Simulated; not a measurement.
# CuO3Ca2, a composed functional: a self-consistent calculation at fixed positions

Program: an electronic-structure code (development build), plane waves with its own PAW datasets. The cell is a known structure type with other elements put in, at an estimated volume. It was generated, and needn't be a real material.

## Input

Lengths are in Å, energies in eV and positions fractional. Keys for the starting density, mixing and convergence are left out.

```yaml
crystal:
  lattice:
    - [2.429595, 2.291024, 0.0]
    - [2.429595, -2.291024, 0.0]
    - [1.543403, 0.0, -10.79051]
  atoms:
    - { symbol: Cu, position: [0.702, 0.702, 0.495], spin: 1.0 }
    - { symbol: O, position: [0.183, 0.183, 0.503] }
    - { symbol: O, position: [0.837, 0.837, 0.323] }
    - { symbol: Ca, position: [0.312, 0.312, 0.273] }
    - { symbol: Ca, position: [0.182, 0.182, 0.719] }
    - { symbol: O, position: [0.718, 0.718, 0.662] }
kpoints:
  mp_grid: { grid: [5, 5, 2], shift: [0, 0, 0] }
magnetization:
  spin_polarized: true
scf:
  occupations: { method: fermi_dirac }
hamiltonian:
  pseudopotentials: { kind: paw }
  xc:
    exchange: pbe
    correlation: pbe
    exx: [{ coeff: 0.254, omega: 0.498 }, { coeff: 0.093 }]
basis:
  ecutwfc: 420
```

## Result

- Free energy: -11963.2760 eV per cell, -1993.8793 eV per atom (its zero depends on the PAW datasets)
- Energy extrapolated to zero smearing: -11963.2585 eV per cell
- Valence electrons: 57
- k-points at the start of the run: 18
- Spin: collinear
- Total spin moment of the cell: about 1.1 μB

Electrons near each atom are the smooth valence density's integral over a sphere (radii in Å: Cu 1.40, O 0.95, Ca 1.40). The spheres may overlap, only waves up to 11 Å⁻¹ are summed, and the values aren't ionic charges. The spin moments are the program's own, from other spheres that don't overlap.

| Atom | Electrons | Spin moment, μB |
|---|---|---|
| Cu 1 | 18.79 | 0.73 |
| O 2 | 5.52 | 0.46 |
| O 3 | 5.70 | 0.03 |
| Ca 4 | 8.52 | 0.00 |
| Ca 5 | 8.51 | 0.00 |
| O 6 | 5.71 | 0.05 |

Long-wave Fourier components of the smooth valence density, as its integral over the cell times exp(-iG·r), in electrons:

| h k l | d, Å | Re | Im |
|---|---|---|---|
| 0 0 1 | 10.790 | -33.5 | -0.82 |
| 0 0 2 | 5.395 | 1.80 | -0.47 |
| 0 0 3 | 3.597 | -3.81 | 0.75 |
| 0 1 0 | 3.318 | -0.72 | 7.78 |
| 1 0 0 | 3.318 | -0.72 | 7.78 |
| 0 1 1 | 3.262 | 1.80 | -10.5 |
| 1 0 1 | 3.262 | 1.80 | -10.5 |
| 0 1 -1 | 3.088 | 1.64 | -13.7 |
| 1 0 -1 | 3.088 | 1.64 | -13.7 |
| 0 1 2 | 2.958 | -4.12 | 15.6 |
| 1 0 2 | 2.958 | -4.12 | 15.6 |
| 0 1 -2 | 2.711 | -2.90 | 13.3 |
| 1 0 -2 | 2.711 | -2.90 | 13.3 |
| 0 0 4 | 2.698 | 22.4 | 1.58 |

This state isn't known to be the ground state.
